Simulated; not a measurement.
# InNaLu2, PBE: a self-consistent calculation at fixed positions

Program: an electronic-structure code (development build), plane waves with its own PAW datasets. The cell is a known structure type with other elements put in, at an estimated volume. It was generated, and needn't be a real material.

## Input

Lengths are in Å, energies in eV and positions fractional. Keys for the starting density, mixing and convergence are left out.

```yaml
crystal:
  lattice:
    - [1.937954, 3.35663, 0.0]
    - [-1.937954, 3.35663, 0.0]
    - [0.0, -2.237753, 6.757104]
  atoms:
    - { symbol: In, position: [0.0, 0.0, 0.0] }
    - { symbol: Na, position: [0.5, 0.5, 0.5] }
    - { symbol: Lu, position: [0.26, 0.26, 0.78] }
    - { symbol: Lu, position: [0.74, 0.74, 0.22] }
kpoints:
  mp_grid: { grid: [5, 5, 3], shift: [0.5, 0.5, 0.5] }
magnetization:
  spin_polarized: false
scf:
  occupations: { method: fermi_dirac }
  lower_state_search: "off"
hamiltonian:
  pseudopotentials: { kind: paw }
  xc: pbe
basis:
  ecutwfc: 420
```

## Result

- Free energy: -36545.4568 eV per cell, -9136.3642 eV per atom (its zero depends on the PAW datasets)
- Energy extrapolated to zero smearing: -36545.3937 eV per cell
- Valence electrons: 72
- k-points at the start of the run: 24
- Spin: not polarised

Electrons near each atom are the smooth valence density's integral over a sphere (radii in Å: In 1.40, Na 1.40, Lu 1.40). The spheres may overlap, only waves up to 11 Å⁻¹ are summed, and the values aren't ionic charges.

| Atom | Electrons |
|---|---|
| In 1 | 12.12 |
| Na 2 | 8.59 |
| Lu 3 | 23.08 |
| Lu 4 | 23.08 |

Long-wave Fourier components of the smooth valence density, as its integral over the cell times exp(-iG·r), in electrons:

| h k l | d, Å | Re | Im |
|---|---|---|---|
| 0 0 1 | 6.757 | 11.8 | 0.00 |
| 0 0 2 | 3.379 | -18.7 | 0.00 |
| 1 0 0 | 3.312 | -0.90 | 0.00 |
| 0 1 0 | 3.312 | -0.90 | 0.00 |
| 1 1 -1 | 3.312 | -0.90 | 0.00 |
| 1 0 -1 | 3.186 | -20.5 | 0.00 |
| 1 1 0 | 3.186 | -20.5 | 0.00 |
| 0 1 -1 | 3.186 | -20.5 | 0.00 |
| 1 0 1 | 2.799 | 45.2 | 0.00 |
| 0 1 1 | 2.799 | 45.2 | 0.00 |
| 1 1 -2 | 2.799 | 45.2 | 0.00 |
| 0 1 -2 | 2.586 | -9.42 | 0.00 |
| 1 0 -2 | 2.586 | -9.42 | 0.00 |
| 1 1 1 | 2.586 | -9.42 | 0.00 |

This state isn't known to be the ground state.
